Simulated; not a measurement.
# AgCs2F6, BLYP: a self-consistent calculation at fixed positions

Program: an electronic-structure code (development build), plane waves with its own PAW datasets. The cell is a known structure type with other elements put in, at an estimated volume. It was generated, and needn't be a real material.

## Input

Lengths are in Å, energies in eV and positions fractional. Keys for the starting density, mixing and convergence are left out.

```yaml
crystal:
  lattice:
    - [0.0, 4.467119, 4.467119]
    - [4.467119, 0.0, 4.467119]
    - [4.467119, 4.467119, 0.0]
  atoms:
    - { symbol: Ag, position: [0.0, 0.0, 0.0] }
    - { symbol: Cs, position: [0.25, 0.25, 0.25] }
    - { symbol: Cs, position: [0.75, 0.75, 0.75] }
    - { symbol: F, position: [0.8, 0.2, 0.2] }
    - { symbol: F, position: [0.2, 0.8, 0.2] }
    - { symbol: F, position: [0.2, 0.8, 0.8] }
    - { symbol: F, position: [0.8, 0.2, 0.8] }
    - { symbol: F, position: [0.2, 0.2, 0.8] }
    - { symbol: F, position: [0.8, 0.8, 0.2] }
kpoints:
  mp_grid: { grid: [4, 4, 4], shift: [0.0, 0.0, 0.0] }
magnetization:
  spin_polarized: false
scf:
  occupations: { method: fermi_dirac }
  lower_state_search: "off"
hamiltonian:
  pseudopotentials: { kind: paw }
  xc: blyp
basis:
  ecutwfc: 420
```

## Result

- Free energy: -23846.0050 eV per cell, -2649.5561 eV per atom (its zero depends on the PAW datasets)
- Energy extrapolated to zero smearing: -23845.9016 eV per cell
- Valence electrons: 79
- k-points at the start of the run: 8
- Spin: not polarised

Electrons near each atom are the smooth valence density's integral over a sphere (radii in Å: Ag 1.40, Cs 1.40, F 0.96). The spheres may overlap, only waves up to 11 Å⁻¹ are summed, and the values aren't ionic charges.

| Atom | Electrons |
|---|---|
| Ag 1 | 20.75 |
| Cs 2 | 6.69 |
| Cs 3 | 6.69 |
| F 4 | 6.78 |
| F 5 | 6.78 |
| F 6 | 6.78 |
| F 7 | 6.78 |
| F 8 | 6.78 |
| F 9 | 6.78 |

Long-wave Fourier components of the smooth valence density, as its integral over the cell times exp(-iG·r), in electrons:

| h k l | d, Å | Re | Im |
|---|---|---|---|
| 0 0 1 | 5.158 | 28.0 | 0.00 |
| 0 1 0 | 5.158 | 28.0 | 0.00 |
| 1 0 0 | 5.158 | 28.0 | 0.00 |
| 1 1 1 | 5.158 | 28.0 | 0.00 |
| 0 1 1 | 4.467 | 19.7 | 0.00 |
| 1 0 1 | 4.467 | 19.7 | 0.00 |
| 1 1 0 | 4.467 | 19.7 | 0.00 |
| 0 1 -1 | 3.159 | 12.4 | 0.00 |
| 1 0 -1 | 3.159 | 12.4 | 0.00 |
| 1 1 2 | 3.159 | 12.4 | 0.00 |
| 1 2 1 | 3.159 | 12.4 | 0.00 |
| 1 -1 0 | 3.159 | 12.4 | 0.00 |
| 2 1 1 | 3.159 | 12.4 | 0.00 |
| 0 1 2 | 2.694 | 9.35 | 0.00 |

This state isn't known to be the ground state.
